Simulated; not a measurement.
# Y2Rh2, PBE with spin-orbit coupling: a self-consistent calculation at fixed positions

Program: an electronic-structure code (development build), plane waves with its own PAW datasets. The cell is a known structure type with other elements put in, at an estimated volume. It was generated, and needn't be a real material.

## Input

Lengths are in Å, energies in eV and positions fractional. Keys for the starting density, mixing and convergence are left out.

```yaml
crystal:
  lattice:
    - [2.73638168, 2.73638168, 5.47276337]
    - [5.47276337, 2.73638168, 2.73638168]
    - [2.73638168, 5.47276337, 2.73638168]
  atoms:
    - { symbol: "Y", position: [0.0, 0.0, 0.0] }
    - { symbol: "Y", position: [0.5, 0.5, 0.5] }
    - { symbol: Rh, position: [0.25, 0.25, 0.25], spin: 1, spin_axis: [0.40825, 0.8165, 0.40825] }
    - { symbol: Rh, position: [0.75, 0.75, 0.75], spin: 1, spin_axis: [0.40825, 0.8165, 0.40825] }
kpoints:
  mp_grid: { grid: [5, 5, 5], shift: [0.5, 0.5, 0.5] }
magnetization:
  noncollinear: true
  spin_orbit: true
scf:
  occupations: { method: fermi_dirac }
hamiltonian:
  pseudopotentials: { kind: paw_fr }
  xc: pbe
basis:
  ecutwfc: 420
```

## Result

- Free energy: -20510.0514 eV per cell, -5127.5129 eV per atom (its zero depends on the PAW datasets)
- Energy extrapolated to zero smearing: -20510.0269 eV per cell
- Valence electrons: 56
- k-points at the start of the run: 39
- Spin: spinor wavefunctions, with every site's spin moment under 0.01 μB

Electrons near each atom are the smooth valence density's integral over a sphere (radii in Å: Y 1.40, Rh 1.40). The spheres may overlap, only waves up to 11 Å⁻¹ are summed, and the values aren't ionic charges.

| Atom | Electrons |
|---|---|
| Y 1 | 9.13 |
| Y 2 | 9.13 |
| Rh 3 | 16.44 |
| Rh 4 | 16.44 |

Long-wave Fourier components of the smooth valence density, as its integral over the cell times exp(-iG·r), in electrons:

| h k l | d, Å | Re | Im |
|---|---|---|---|
| 1 0 1 | 3.160 | -11.3 | 0.00 |
| 0 1 1 | 3.160 | -11.3 | 0.00 |
| 1 1 0 | 3.160 | -11.3 | 0.00 |
| 2 2 2 | 3.160 | -11.3 | 0.00 |
| 1 2 1 | 2.736 | 29.2 | 0.00 |
| 1 1 2 | 2.736 | 29.2 | 0.00 |
| 2 1 1 | 2.736 | 29.2 | 0.00 |
| 0 1 -1 | 1.935 | 18.0 | 0.00 |
| 1 -1 0 | 1.935 | 18.0 | 0.00 |
| 1 0 -1 | 1.935 | 18.0 | 0.00 |
| 2 3 3 | 1.935 | 18.0 | 0.00 |
| 3 2 3 | 1.935 | 18.0 | 0.00 |
| 3 3 2 | 1.935 | 18.0 | 0.00 |
| 0 2 0 | 1.650 | -5.90 | 0.00 |

This state isn't known to be the ground state.
